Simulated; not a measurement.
# Al4C3, r2SCAN: a self-consistent calculation at fixed positions

Program: an electronic-structure code (development build), plane waves with its own PAW datasets. The cell matches entry 1540874 of the Crystallography Open Database, at 0.972 times its volume per atom.

## Input

Lengths are in Å, energies in eV and positions fractional. Keys for the starting density, mixing and convergence are left out.

```yaml
crystal:
  lattice:
    - [1.648735, 0.95189807, 8.24780551]
    - [-1.648735, 0.95189807, 8.24780551]
    - [0.0, -1.90379614, 8.24780551]
  atoms:
    - { symbol: Al, position: [0.128, 0.128, 0.128] }
    - { symbol: Al, position: [0.872, 0.872, 0.872] }
    - { symbol: C, position: [0.217, 0.217, 0.217] }
    - { symbol: C, position: [0.783, 0.783, 0.783] }
    - { symbol: Al, position: [0.293, 0.293, 0.293] }
    - { symbol: Al, position: [0.707, 0.707, 0.707] }
    - { symbol: C, position: [0.0, 0.0, 0.0] }
kpoints:
  mp_grid: { grid: [6, 6, 6], shift: [0.0, 0.0, 0.0] }
magnetization:
  spin_polarized: false
scf:
  occupations: { method: fermi_dirac }
  lower_state_search: "off"
hamiltonian:
  pseudopotentials: { kind: paw }
  xc: r2scan
basis:
  ecutwfc: 500
```

## Result

- Free energy: -2918.0871 eV per cell, -416.8696 eV per atom (its zero depends on the PAW datasets)
- Energy extrapolated to zero smearing: -2918.0871 eV per cell
- Valence electrons: 24
- k-points at the start of the run: 32
- Spin: not polarised

Electrons near each atom are the smooth valence density's integral over a sphere (radii in Å: Al 1.40, C 1.06). The spheres may overlap, only waves up to 11 Å⁻¹ are summed, and the values aren't ionic charges.

| Atom | Electrons |
|---|---|
| Al 1 | 3.18 |
| Al 2 | 3.18 |
| C 3 | 4.25 |
| C 4 | 4.25 |
| Al 5 | 2.79 |
| Al 6 | 2.79 |
| C 7 | 3.95 |

Long-wave Fourier components of the smooth valence density, as its integral over the cell times exp(-iG·r), in electrons:

| h k l | d, Å | Re | Im |
|---|---|---|---|
| 1 1 1 | 8.248 | -0.84 | 0.00 |
| 2 2 2 | 4.124 | 1.39 | 0.00 |
| 0 0 1 | 2.837 | 3.75 | 0.00 |
| 0 1 0 | 2.837 | 3.75 | 0.00 |
| 1 0 0 | 2.837 | 3.75 | 0.00 |
| 1 1 0 | 2.783 | -2.71 | 0.00 |
| 0 1 1 | 2.783 | -2.71 | 0.00 |
| 1 0 1 | 2.783 | -2.71 | 0.00 |
| 3 3 3 | 2.749 | 6.97 | 0.00 |
| 1 2 1 | 2.593 | 4.86 | 0.00 |
| 1 1 2 | 2.593 | 4.86 | 0.00 |
| 2 1 1 | 2.593 | 4.86 | 0.00 |
| 2 2 1 | 2.473 | 4.97 | 0.00 |
| 1 2 2 | 2.473 | 4.97 | 0.00 |

This state isn't known to be the ground state.
